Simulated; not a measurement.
# Sr2Cu3Se2O2, PBEsol: a self-consistent calculation at fixed positions

Program: an electronic-structure code (development build), plane waves with its own PAW datasets. The cell is a known structure type with other elements put in, at an estimated volume. It was generated, and needn't be a real material.

## Input

Lengths are in Å, energies in eV and positions fractional. Keys for the starting density, mixing and convergence are left out.

```yaml
crystal:
  lattice:
    - [0.0, 3.98309376, 0.0]
    - [3.98309376, 0.0, 0.0]
    - [1.99154738, 1.99154738, -9.25535849]
  atoms:
    - { symbol: Sr, position: [0.5921, 0.5921, 0.8158] }
    - { symbol: Sr, position: [0.4079, 0.4079, 0.1842] }
    - { symbol: Cu, position: [0.0, 0.0, 0.0] }
    - { symbol: Se, position: [0.171, 0.171, 0.658] }
    - { symbol: Se, position: [0.829, 0.829, 0.342] }
    - { symbol: Cu, position: [0.25, 0.75, 0.5] }
    - { symbol: Cu, position: [0.75, 0.25, 0.5] }
    - { symbol: O, position: [0.0, 0.5, 0.0] }
    - { symbol: O, position: [0.5, 0.0, 0.0] }
kpoints:
  mp_grid: { grid: [5, 5, 2], shift: [0.0, 0.0, 0.5] }
magnetization:
  spin_polarized: false
scf:
  occupations: { method: fermi_dirac }
  lower_state_search: "off"
hamiltonian:
  pseudopotentials: { kind: paw }
  xc: pbesol
basis:
  ecutwfc: 420
```

## Result

- Free energy: -38727.6848 eV per cell, -4303.0761 eV per atom (its zero depends on the PAW datasets)
- Energy extrapolated to zero smearing: -38727.6576 eV per cell
- Valence electrons: 121
- k-points at the start of the run: 15
- Spin: not polarised

Electrons near each atom are the smooth valence density's integral over a sphere (radii in Å: Sr 1.40, Cu 1.40, Se 1.40, O 0.95). The spheres may overlap, only waves up to 11 Å⁻¹ are summed, and the values aren't ionic charges.

| Atom | Electrons |
|---|---|
| Sr 1 | 8.14 |
| Sr 2 | 8.14 |
| Cu 3 | 18.90 |
| Se 4 | 15.20 |
| Se 5 | 15.20 |
| Cu 6 | 18.61 |
| Cu 7 | 18.61 |
| O 8 | 5.64 |
| O 9 | 5.64 |

Long-wave Fourier components of the smooth valence density, as its integral over the cell times exp(-iG·r), in electrons:

| h k l | d, Å | Re | Im |
|---|---|---|---|
| 0 0 1 | 9.255 | -16.1 | 0.00 |
| 0 0 2 | 4.628 | 41.0 | 0.00 |
| 0 1 0 | 3.894 | 17.8 | 0.00 |
| 1 0 0 | 3.894 | 17.8 | 0.00 |
| 0 1 1 | 3.894 | 17.8 | 0.00 |
| 1 0 1 | 3.894 | 17.8 | 0.00 |
| 0 1 -1 | 3.346 | -6.38 | 0.00 |
| 1 0 -1 | 3.346 | -6.38 | 0.00 |
| 0 1 2 | 3.346 | -6.38 | 0.00 |
| 1 0 2 | 3.346 | -6.38 | 0.00 |
| 0 0 3 | 3.085 | 7.14 | 0.00 |
| 1 1 1 | 2.817 | 6.62 | 0.00 |
| 1 -1 0 | 2.817 | 6.62 | 0.00 |
| 0 1 3 | 2.712 | 34.0 | 0.00 |

This state isn't known to be the ground state.
